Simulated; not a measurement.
# Fe2PrGe2, PBE +U: a self-consistent calculation at fixed positions

Program: an electronic-structure code (development build), plane waves with its own PAW datasets. The cell is strained, with displaced atoms. It was generated, and needn't be a real material.

## Input

Lengths are in Å, energies in eV and positions fractional. Keys for the starting density, mixing and convergence are left out.

```yaml
crystal:
  lattice:
    - [-0.038178, 4.044343, -0.028179]
    - [3.972012, -0.038178, 0.024222]
    - [1.935438, 2.039705, -5.303099]
  atoms:
    - { symbol: Fe, position: [0.773739, 0.295633, 0.548129], spin: 4.0 }
    - { symbol: Fe, position: [0.261235, 0.765789, 0.466052], spin: 4.0 }
    - { symbol: Pr, position: [0.996994, 0.991221, 0.969128], spin: 2.0 }
    - { symbol: Ge, position: [0.460299, 0.390687, 0.225403] }
    - { symbol: Ge, position: [0.572745, 0.648649, 0.781473] }
kpoints:
  mp_grid: { grid: [5, 5, 4], shift: [0.5, 0.5, 0.0] }
magnetization:
  spin_polarized: true
scf:
  occupations: { method: cold, width: 0.2145 }
  lower_state_search: full
hamiltonian:
  pseudopotentials: { kind: paw }
  xc: pbe
  hubbard:
    projectors: atomic
    sites:
      - { species: Fe, l: d, u_eff: 3.33 }
      - { species: Pr, l: f, u_eff: 2.01 }
basis:
  ecutwfc: 420
```

## Result

- Free energy: -24481.9553 eV per cell, -4896.3911 eV per atom (its zero depends on the PAW datasets)
- Energy extrapolated to zero smearing: -24481.9578 eV per cell
- Valence electrons: 73
- k-points at the start of the run: 51
- Spin: collinear
- Total spin moment of the cell: about 3.2 μB

Electrons near each atom are the smooth valence density's integral over a sphere (radii in Å: Fe 1.40, Pr 1.40, Ge 1.40). The spheres may overlap, only waves up to 11 Å⁻¹ are summed, and the values aren't ionic charges. The spin moments are the program's own, from other spheres that don't overlap.

| Atom | Electrons | Spin moment, μB |
|---|---|---|
| Fe 1 | 15.72 | 2.57 |
| Fe 2 | 15.66 | 2.66 |
| Pr 3 | 10.57 | -2.00 |
| Ge 4 | 13.34 | -0.04 |
| Ge 5 | 13.48 | -0.03 |

Long-wave Fourier components of the smooth valence density, as the integral over the cell of the density times exp(-iG·r), in electrons:

| h k l | d, Å | Re | Im |
|---|---|---|---|
| 0 0 1 | 5.301 | -13.7 | 3.01 |
| 1 0 1 | 3.795 | -11.1 | 4.13 |
| 1 0 0 | 3.761 | -11.9 | 2.17 |
| 0 1 0 | 3.733 | -9.84 | 2.72 |
| 0 1 1 | 3.704 | -2.26 | 2.35 |
| 1 -1 0 | 2.861 | -0.05 | -1.69 |
| 1 1 1 | 2.807 | 3.34 | 3.79 |
| 1 0 2 | 2.679 | 29.0 | -2.39 |
| 0 1 -1 | 2.655 | 11.7 | -1.19 |
| 0 0 2 | 2.650 | 5.59 | 0.83 |
| 1 0 -1 | 2.643 | 12.2 | -1.33 |
| 0 1 2 | 2.624 | -0.58 | 4.15 |
| 1 -1 1 | 2.537 | 19.4 | 1.44 |
| 1 -1 -1 | 2.498 | 33.3 | 1.99 |

This state isn't known to be the ground state. An open f shell has many self-consistent states, and a run often ends in a higher one.
